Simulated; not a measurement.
# Tb2O4, PBE +U: a self-consistent calculation at fixed positions

Program: an electronic-structure code (development build), plane waves with its own PAW datasets. The cell is a known structure type with other elements put in, at an estimated volume. It was generated, and needn't be a real material.

## Input

Lengths are in Å, energies in eV and positions fractional. Keys for the starting density, mixing and convergence are left out.

```yaml
crystal:
  lattice:
    - [2.61854055, 2.61854055, 0.0]
    - [-2.61854055, 2.61854055, 0.0]
    - [0.0, 0.0, 5.23708111]
  atoms:
    - { symbol: Tb, position: [0.0, 0.0, 0.0], spin: 7.0 }
    - { symbol: Tb, position: [0.5, 0.5, 0.5], spin: 7.0 }
    - { symbol: O, position: [0.5, 0.0, 0.25] }
    - { symbol: O, position: [0.0, 0.5, 0.75] }
    - { symbol: O, position: [0.5, 0.0, 0.75] }
    - { symbol: O, position: [0.0, 0.5, 0.25] }
kpoints:
  mp_grid: { grid: [5, 5, 4], shift: [0.0, 0.0, 0.0] }
magnetization:
  spin_polarized: true
scf:
  occupations: { method: fermi_dirac, width: 0.0834 }
  lower_state_search: full
hamiltonian:
  pseudopotentials: { kind: paw }
  xc: pbe
  hubbard:
    projectors: all-electron-ortho-atomic
    sites: [{ species: Tb, l: f, u_eff: 6.42 }]
basis:
  ecutwfc: 420
```

## Result

- Free energy: -22161.9169 eV per cell, -3693.6528 eV per atom (its zero depends on the PAW datasets)
- Energy extrapolated to zero smearing: -22161.8714 eV per cell
- Valence electrons: 62
- k-points at the start of the run: 51 (the crystal's symmetry wasn't imposed)
- Spin: collinear
- Total spin moment of the cell: about 0.0 μB

Electrons near each atom are the smooth valence density's integral over a sphere (radii in Å: Tb 1.40, O 0.95). The spheres may overlap, only waves up to 11 Å⁻¹ are summed, and the values aren't ionic charges. The spin moments are the program's own, from other spheres that don't overlap.

| Atom | Electrons | Spin moment, μB |
|---|---|---|
| Tb 1 | 16.95 | -6.26 |
| Tb 2 | 16.95 | 6.26 |
| O 3 | 5.71 | 0.00 |
| O 4 | 5.71 | 0.00 |
| O 5 | 5.71 | 0.00 |
| O 6 | 5.71 | 0.00 |

Long-wave Fourier components of the smooth valence density, as its integral over the cell times exp(-iG·r), in electrons:

| h k l | d, Å | Re | Im |
|---|---|---|---|
| 0 1 1 | 3.024 | 23.0 | 0.00 |
| 0 1 -1 | 3.024 | 23.0 | 0.00 |
| 1 0 1 | 3.024 | 23.0 | 0.00 |
| 1 0 -1 | 3.024 | 23.0 | 0.00 |
| 0 0 2 | 2.619 | 3.87 | 0.00 |
| 1 1 0 | 2.619 | 3.88 | 0.00 |
| 1 -1 0 | 2.619 | 3.88 | 0.00 |
| 1 1 2 | 1.852 | 24.2 | 0.00 |
| 1 1 -2 | 1.852 | 24.2 | 0.00 |
| 1 -1 2 | 1.852 | 24.2 | 0.00 |
| 1 -1 -2 | 1.852 | 24.2 | 0.00 |
| 0 2 0 | 1.852 | 24.2 | 0.00 |
| 2 0 0 | 1.852 | 24.2 | 0.00 |
| 0 1 3 | 1.579 | 10.0 | 0.00 |

This state isn't known to be the ground state. An open f shell has many self-consistent states, and a run often ends in a higher one.
